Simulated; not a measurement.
# WF, PBE with spin-orbit coupling: a self-consistent calculation at fixed positions

Program: an electronic-structure code (development build), plane waves with its own PAW datasets. The cell is a known structure type with other elements put in, then strained and with its atoms displaced. It was generated, and needn't be a real material.

## Input

Lengths are in Å, energies in eV and positions fractional. Keys for the starting density, mixing and convergence are left out.

```yaml
crystal:
  lattice:
    - [1.700786, 2.912622, 0.034683]
    - [-1.577407, 2.841389, -0.022437]
    - [0.010131, -1.911659, 2.911704]
  atoms:
    - { symbol: W, position: [0.002968, 0.006341, 0.998553] }
    - { symbol: F, position: [0.49318, 0.497946, 0.503727] }
kpoints:
  mp_grid: { grid: [6, 7, 6], shift: [0.5, 0.5, 0.5] }
magnetization:
  noncollinear: true
  spin_orbit: true
scf:
  occupations: { method: fermi_dirac, width: 0.0982 }
hamiltonian:
  pseudopotentials: { kind: paw_fr }
  xc: pbe
basis:
  ecutwfc: 420
```

## Result

- Free energy: -11212.9343 eV per cell, -5606.4671 eV per atom (its zero depends on the PAW datasets)
- Energy extrapolated to zero smearing: -11212.8939 eV per cell
- Valence electrons: 21
- k-points at the start of the run: 126
- Spin: spinor wavefunctions, with every site's spin moment under 0.01 μB

Electrons near each atom are the smooth valence density's integral over a sphere (radii in Å: W 1.40, F 0.96). The spheres may overlap, only waves up to 11 Å⁻¹ are summed, and the values aren't ionic charges.

| Atom | Electrons |
|---|---|
| W 1 | 11.99 |
| F 2 | 6.71 |

Long-wave Fourier components of the smooth valence density, as its integral over the cell times exp(-iG·r), in electrons:

| h k l | d, Å | Re | Im |
|---|---|---|---|
| 0 0 1 | 2.914 | 1.85 | 0.19 |
| 1 0 0 | 2.779 | 1.53 | -0.34 |
| 1 1 -1 | 2.728 | 1.41 | -0.84 |
| 0 1 0 | 2.640 | 1.19 | -0.31 |
| 1 1 0 | 2.406 | 9.96 | -0.06 |
| 0 1 -1 | 2.385 | 9.88 | -0.10 |
| 1 0 -1 | 2.381 | 9.86 | 0.15 |
| 1 0 1 | 1.773 | 6.55 | 0.04 |
| 1 1 -2 | 1.737 | 6.28 | 0.12 |
| 0 1 1 | 1.698 | 6.02 | -0.12 |
| 2 1 -1 | 1.686 | 5.90 | 0.16 |
| 1 -1 0 | 1.637 | 5.59 | 0.14 |
| 1 2 -1 | 1.624 | 5.46 | 0.02 |
| 0 1 -2 | 1.502 | -0.84 | -0.26 |

This state isn't known to be the ground state.
